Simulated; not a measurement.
# GdTl3, PBE: a self-consistent calculation at fixed positions

Program: an electronic-structure code (development build), plane waves with its own PAW datasets. The cell is strained, with displaced atoms. It was generated, and needn't be a real material.

## Input

Lengths are in Å, energies in eV and positions fractional. Keys for the starting density, mixing and convergence are left out.

```yaml
crystal:
  lattice:
    - [4.405207, 0.017814, 0.178727]
    - [0.017814, 4.724004, 0.005375]
    - [0.178727, 0.005375, 4.520215]
  atoms:
    - { symbol: Gd, position: [0.026258, 0.991178, 0.994524] }
    - { symbol: Tl, position: [0.01282, 0.417244, 0.456877] }
    - { symbol: Tl, position: [0.536575, 0.947796, 0.467245] }
    - { symbol: Tl, position: [0.487721, 0.520469, 0.043923] }
kpoints:
  mp_grid: { grid: [4, 4, 4], shift: [0.0, 0.5, 0.0] }
magnetization:
  spin_polarized: false
scf:
  occupations: { method: fermi_dirac }
  lower_state_search: "off"
hamiltonian:
  pseudopotentials: { kind: paw }
  xc: pbe
basis:
  ecutwfc: 420
```

## Result

- Free energy: -43657.3059 eV per cell, -10914.3265 eV per atom (its zero depends on the PAW datasets)
- Energy extrapolated to zero smearing: -43656.8885 eV per cell
- Valence electrons: 57
- k-points at the start of the run: 32
- Spin: not polarised

Electrons near each atom are the smooth valence density's integral over a sphere (radii in Å: Gd 1.40, Tl 1.40). The spheres may overlap, only waves up to 11 Å⁻¹ are summed, and the values aren't ionic charges.

| Atom | Electrons |
|---|---|
| Gd 1 | 15.99 |
| Tl 2 | 11.48 |
| Tl 3 | 11.49 |
| Tl 4 | 11.50 |

Long-wave Fourier components of the smooth valence density, as its integral over the cell times exp(-iG·r), in electrons:

| h k l | d, Å | Re | Im |
|---|---|---|---|
| 0 1 0 | 4.724 | 5.09 | 0.31 |
| 0 0 1 | 4.509 | 4.37 | -6.64 |
| 1 0 0 | 4.395 | 4.20 | -1.56 |
| 1 0 1 | 3.281 | 3.91 | -1.63 |
| 0 1 1 | 3.265 | 3.07 | 5.46 |
| 0 1 -1 | 3.259 | 3.59 | 0.10 |
| 1 1 0 | 3.230 | 4.35 | -5.52 |
| 1 -1 0 | 3.205 | 5.66 | 7.21 |
| 1 0 -1 | 3.029 | 3.54 | -5.01 |
| 1 1 1 | 2.704 | 25.7 | 3.11 |
| 1 -1 1 | 2.686 | 26.8 | -6.23 |
| 1 1 -1 | 2.554 | 25.6 | 0.31 |
| 1 -1 -1 | 2.545 | 21.3 | -7.82 |
| 0 2 0 | 2.362 | 19.6 | 7.07 |

This state isn't known to be the ground state.
